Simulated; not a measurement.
# N4H8MnCl2, r2SCAN: a self-consistent calculation at fixed positions

Program: an electronic-structure code (development build), plane waves with its own PAW datasets. The cell matches entry 8104211 of the Crystallography Open Database, at 0.995 times its volume per atom.

## Input

Lengths are in Å, energies in eV and positions fractional. Keys for the starting density, mixing and convergence are left out.

```yaml
crystal:
  lattice:
    - [4.53208771, 3.9980201, 0.0]
    - [4.53208771, -3.9980201, 0.0]
    - [1.14445197, 0.0, -4.12676533]
  atoms:
    - { symbol: "N", position: [0.2477, 0.8489, 0.6113] }
    - { symbol: "N", position: [0.1511, 0.7523, 0.3887] }
    - { symbol: "N", position: [0.7523, 0.1511, 0.3887] }
    - { symbol: "N", position: [0.8489, 0.2477, 0.6113] }
    - { symbol: H, position: [0.33, 0.988, 0.48] }
    - { symbol: H, position: [0.012, 0.67, 0.52] }
    - { symbol: H, position: [0.67, 0.012, 0.52] }
    - { symbol: H, position: [0.988, 0.33, 0.48] }
    - { symbol: Mn, position: [0.0, 0.0, 0.0] }
    - { symbol: Cl, position: [0.283, 0.283, 0.0] }
    - { symbol: Cl, position: [0.717, 0.717, 0.0] }
    - { symbol: H, position: [0.367, 0.729, 0.703] }
    - { symbol: H, position: [0.271, 0.633, 0.297] }
    - { symbol: H, position: [0.633, 0.271, 0.297] }
    - { symbol: H, position: [0.729, 0.367, 0.703] }
kpoints:
  mp_grid: { grid: [3, 3, 4], shift: [0.5, 0.5, 0.0] }
magnetization:
  spin_polarized: false
scf:
  occupations: { method: fermi_dirac }
  lower_state_search: "off"
hamiltonian:
  pseudopotentials: { kind: paw }
  xc: r2scan
basis:
  ecutwfc: 500
```

## Result

- Free energy: -7741.9006 eV per cell, -516.1267 eV per atom (its zero depends on the PAW datasets)
- Energy extrapolated to zero smearing: -7741.7713 eV per cell
- Valence electrons: 57
- k-points at the start of the run: 14
- Spin: not polarised

Electrons near each atom are the smooth valence density's integral over a sphere (radii in Å: N 1.02, H 0.66, Mn 1.40, Cl 1.28). The spheres may overlap, only waves up to 11 Å⁻¹ are summed, and the values aren't ionic charges.

| Atom | Electrons |
|---|---|
| N 1 | 5.45 |
| N 2 | 5.45 |
| N 3 | 5.45 |
| N 4 | 5.45 |
| H 5 | 0.93 |
| H 6 | 0.93 |
| H 7 | 0.93 |
| H 8 | 0.93 |
| Mn 9 | 14.14 |
| Cl 10 | 6.21 |
| Cl 11 | 6.21 |
| H 12 | 0.93 |
| H 13 | 0.93 |
| H 14 | 0.93 |
| H 15 | 0.93 |

Long-wave Fourier components of the smooth valence density, as its integral over the cell times exp(-iG·r), in electrons:

| h k l | d, Å | Re | Im |
|---|---|---|---|
| 0 1 0 | 5.898 | 15.9 | 0.00 |
| 1 0 0 | 5.898 | 15.9 | 0.00 |
| 1 1 0 | 4.367 | 17.7 | 0.00 |
| 0 0 1 | 4.127 | 6.20 | 0.00 |
| 1 -1 0 | 3.998 | 5.43 | 0.00 |
| 0 1 1 | 3.710 | 6.40 | 0.00 |
| 1 0 1 | 3.710 | 6.40 | 0.00 |
| 1 1 1 | 3.503 | 1.18 | 0.00 |
| 0 1 -1 | 3.127 | 5.14 | 0.00 |
| 1 0 -1 | 3.127 | 5.14 | 0.00 |
| 0 2 0 | 2.949 | -5.50 | 0.00 |
| 2 0 0 | 2.949 | -5.50 | 0.00 |
| 1 -1 1 | 2.872 | 26.1 | 0.00 |
| 1 -1 -1 | 2.872 | 26.1 | 0.00 |

This state isn't known to be the ground state.
